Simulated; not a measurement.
# CsHoS2, a composed functional: a self-consistent calculation at fixed positions

Program: an electronic-structure code (development build), plane waves with its own PAW datasets. The cell is a known structure type with other elements put in, at an estimated volume. It was generated, and needn't be a real material.

## Input

Lengths are in Å, energies in eV and positions fractional. Keys for the starting density, mixing and convergence are left out.

```yaml
crystal:
  lattice:
    - [2.046432, 3.544519, 0.0]
    - [-2.046432, 3.544519, 0.0]
    - [-2.046432, 1.181503, 7.966154]
  atoms:
    - { symbol: Cs, position: [0.0, 0.0, 0.0] }
    - { symbol: Ho, position: [0.5, 0.0, 0.5], spin: 4.0 }
    - { symbol: S, position: [0.2336, 0.5328, 0.7008] }
    - { symbol: S, position: [0.7664, 0.4672, 0.2992] }
kpoints:
  mp_grid: { grid: [5, 5, 3], shift: [0, 0, 0] }
magnetization:
  spin_polarized: true
scf:
  occupations: { method: fermi_dirac }
hamiltonian:
  pseudopotentials: { kind: paw }
  xc: { exchange: pbe, correlation: pbe, exx: { coeff: 0.401 } }
basis:
  ecutwfc: 420
```

## Result

- Free energy: -18809.3395 eV per cell, -4702.3349 eV per atom (its zero depends on the PAW datasets)
- Energy extrapolated to zero smearing: -18809.3395 eV per cell
- Valence electrons: 42
- k-points at the start of the run: 24
- Spin: collinear
- Total spin moment of the cell: about 4.0 μB

Electrons near each atom are the smooth valence density's integral over a sphere (radii in Å: Cs 1.40, Ho 1.40, S 1.32). The spheres may overlap, only waves up to 11 Å⁻¹ are summed, and the values aren't ionic charges. The spin moments are the program's own, from other spheres that don't overlap.

| Atom | Electrons | Spin moment, μB |
|---|---|---|
| Cs 1 | 6.72 | 0.00 |
| Ho 2 | 18.51 | 4.01 |
| S 3 | 5.38 | -0.02 |
| S 4 | 5.38 | -0.02 |

Long-wave Fourier components of the smooth valence density, as its integral over the cell times exp(-iG·r), in electrons:

| h k l | d, Å | Re | Im |
|---|---|---|---|
| 0 0 1 | 7.966 | -15.1 | 0.00 |
| 0 0 2 | 3.983 | 13.8 | 0.00 |
| 1 0 0 | 3.506 | -9.95 | 0.00 |
| 0 1 1 | 3.506 | -9.95 | 0.00 |
| 1 1 0 | 3.506 | -9.95 | 0.00 |
| 0 1 0 | 3.398 | 11.7 | 0.00 |
| 1 0 -1 | 3.398 | 11.7 | 0.00 |
| 1 1 1 | 3.398 | 11.7 | 0.00 |
| 1 0 1 | 3.048 | 21.7 | 0.00 |
| 0 1 2 | 3.048 | 21.7 | 0.00 |
| 1 1 -1 | 3.048 | 21.7 | 0.00 |
| 0 1 -1 | 2.847 | -7.78 | 0.00 |
| 1 0 -2 | 2.847 | -7.78 | 0.00 |
| 1 1 2 | 2.847 | -7.78 | 0.00 |

This state isn't known to be the ground state. An open f shell has many self-consistent states, and a run often ends in a higher one.
